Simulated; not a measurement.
# Br6Cs2GdTb, r2SCAN: a self-consistent calculation at fixed positions

Program: an electronic-structure code (development build), plane waves with its own PAW datasets. The cell is a known structure type with other elements put in, at an estimated volume. It was generated, and needn't be a real material.

## Input

Lengths are in Å, energies in eV and positions fractional. Keys for the starting density, mixing and convergence are left out.

```yaml
crystal:
  lattice:
    - [0.0, 5.623406, 5.623406]
    - [5.623406, 0.0, 5.623406]
    - [5.623406, 5.623406, 0.0]
  atoms:
    - { symbol: Br, position: [0.75, 0.25, 0.25] }
    - { symbol: Br, position: [0.25, 0.75, 0.25] }
    - { symbol: Br, position: [0.25, 0.75, 0.75] }
    - { symbol: Br, position: [0.75, 0.25, 0.75] }
    - { symbol: Br, position: [0.25, 0.25, 0.75] }
    - { symbol: Br, position: [0.75, 0.75, 0.25] }
    - { symbol: Cs, position: [0.25, 0.25, 0.25] }
    - { symbol: Cs, position: [0.75, 0.75, 0.75] }
    - { symbol: Gd, position: [0.5, 0.5, 0.5] }
    - { symbol: Tb, position: [0.0, 0.0, 0.0] }
kpoints:
  mp_grid: { grid: [3, 3, 3], shift: [0.0, 0.0, 0.0] }
magnetization:
  spin_polarized: false
scf:
  occupations: { method: fermi_dirac }
  lower_state_search: standard
hamiltonian:
  pseudopotentials: { kind: paw }
  xc: r2scan
basis:
  ecutwfc: 500
```

## Result

- Free energy: -47439.7233 eV per cell, -4743.9723 eV per atom (its zero depends on the PAW datasets)
- Energy extrapolated to zero smearing: -47439.5786 eV per cell
- Valence electrons: 97
- k-points at the start of the run: 14 (the crystal's symmetry wasn't imposed)
- Spin: not polarised

Electrons near each atom are the smooth valence density's integral over a sphere (radii in Å: Br 1.40, Cs 1.40, Gd 1.40, Tb 1.40). The spheres may overlap, only waves up to 11 Å⁻¹ are summed, and the values aren't ionic charges.

| Atom | Electrons |
|---|---|
| Br 1 | 6.19 |
| Br 2 | 6.19 |
| Br 3 | 6.19 |
| Br 4 | 6.19 |
| Br 5 | 6.19 |
| Br 6 | 6.19 |
| Cs 7 | 6.67 |
| Cs 8 | 6.67 |
| Gd 9 | 16.00 |
| Tb 10 | 16.95 |

Long-wave Fourier components of the smooth valence density, as its integral over the cell times exp(-iG·r), in electrons:

| h k l | d, Å | Re | Im |
|---|---|---|---|
| 0 0 1 | 6.493 | 1.02 | 0.00 |
| 0 1 0 | 6.493 | 1.01 | 0.00 |
| 1 0 0 | 6.493 | 1.01 | 0.00 |
| 1 1 1 | 6.493 | 1.01 | 0.00 |
| 0 1 1 | 5.623 | 29.5 | 0.00 |
| 1 0 1 | 5.623 | 29.5 | 0.00 |
| 1 1 0 | 5.623 | 29.5 | 0.00 |
| 1 2 1 | 3.976 | 27.4 | 0.00 |
| 2 1 1 | 3.976 | 27.4 | 0.00 |
| 0 1 -1 | 3.976 | 27.4 | 0.00 |
| 1 0 -1 | 3.976 | 27.3 | 0.00 |
| 1 1 2 | 3.976 | 27.3 | 0.00 |
| 1 -1 0 | 3.976 | 27.4 | 0.00 |
| 0 1 2 | 3.391 | 1.07 | 0.00 |

This state isn't known to be the ground state.
